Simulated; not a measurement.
# NCs, PBE with spin-orbit coupling: a self-consistent calculation at fixed positions

Program: an electronic-structure code (development build), plane waves with its own PAW datasets. The cell is a known structure type with other elements put in, then strained and with its atoms displaced. It was generated, and needn't be a real material.

## Input

Lengths are in Å, energies in eV and positions fractional. Keys for the starting density, mixing and convergence are left out.

```yaml
crystal:
  lattice:
    - [-0.004245, 2.920462, 2.957715]
    - [2.902894, 0.00698, 2.946489]
    - [2.908282, 2.914625, 0.001592]
  atoms:
    - { symbol: "N", position: [0.465761, 0.50359, 0.507624] }
    - { symbol: Cs, position: [0.945159, 0.982189, 0.085699] }
kpoints:
  mp_grid: { grid: [5, 5, 5], shift: [0.0, 0.5, 0.5] }
magnetization:
  noncollinear: true
  spin_orbit: true
scf:
  occupations: { method: fermi_dirac }
hamiltonian:
  pseudopotentials: { kind: paw_fr }
  xc: pbe
basis:
  ecutwfc: 420
```

## Result

- Free energy: -6055.4364 eV per cell, -3027.7182 eV per atom (its zero depends on the PAW datasets)
- Energy extrapolated to zero smearing: -6055.3709 eV per cell
- Valence electrons: 14
- k-points at the start of the run: 63
- Spin: spinor wavefunctions, with every site's spin moment under 0.01 μB

Electrons near each atom are the smooth valence density's integral over a sphere (radii in Å: N 1.02, Cs 1.40). The spheres may overlap, only waves up to 11 Å⁻¹ are summed, and the values aren't ionic charges.

| Atom | Electrons |
|---|---|
| N 1 | 4.36 |
| Cs 2 | 6.69 |

Long-wave Fourier components of the smooth valence density, as its integral over the cell times exp(-iG·r), in electrons:

| h k l | d, Å | Re | Im |
|---|---|---|---|
| 1 0 0 | 3.385 | -0.13 | 0.46 |
| 1 1 1 | 3.378 | 0.02 | -0.83 |
| 0 0 1 | 3.376 | -0.50 | -1.70 |
| 0 1 0 | 3.368 | -0.04 | 0.49 |
| 1 1 0 | 2.951 | 5.84 | 1.90 |
| 1 0 1 | 2.914 | 5.99 | 0.01 |
| 0 1 1 | 2.908 | 5.82 | -1.38 |
| 2 1 1 | 2.078 | 2.69 | 0.93 |
| 1 0 -1 | 2.075 | 2.48 | 1.12 |
| 0 1 -1 | 2.069 | 2.65 | 0.50 |
| 1 2 1 | 2.068 | 2.79 | 0.27 |
| 1 1 2 | 2.059 | 2.62 | -0.21 |
| 1 -1 0 | 2.058 | 2.71 | 0.65 |
| 2 1 0 | 1.779 | -1.30 | -0.50 |

A later search on this cell and these settings reached a state 251 meV per atom lower, so the state above isn't the ground state.
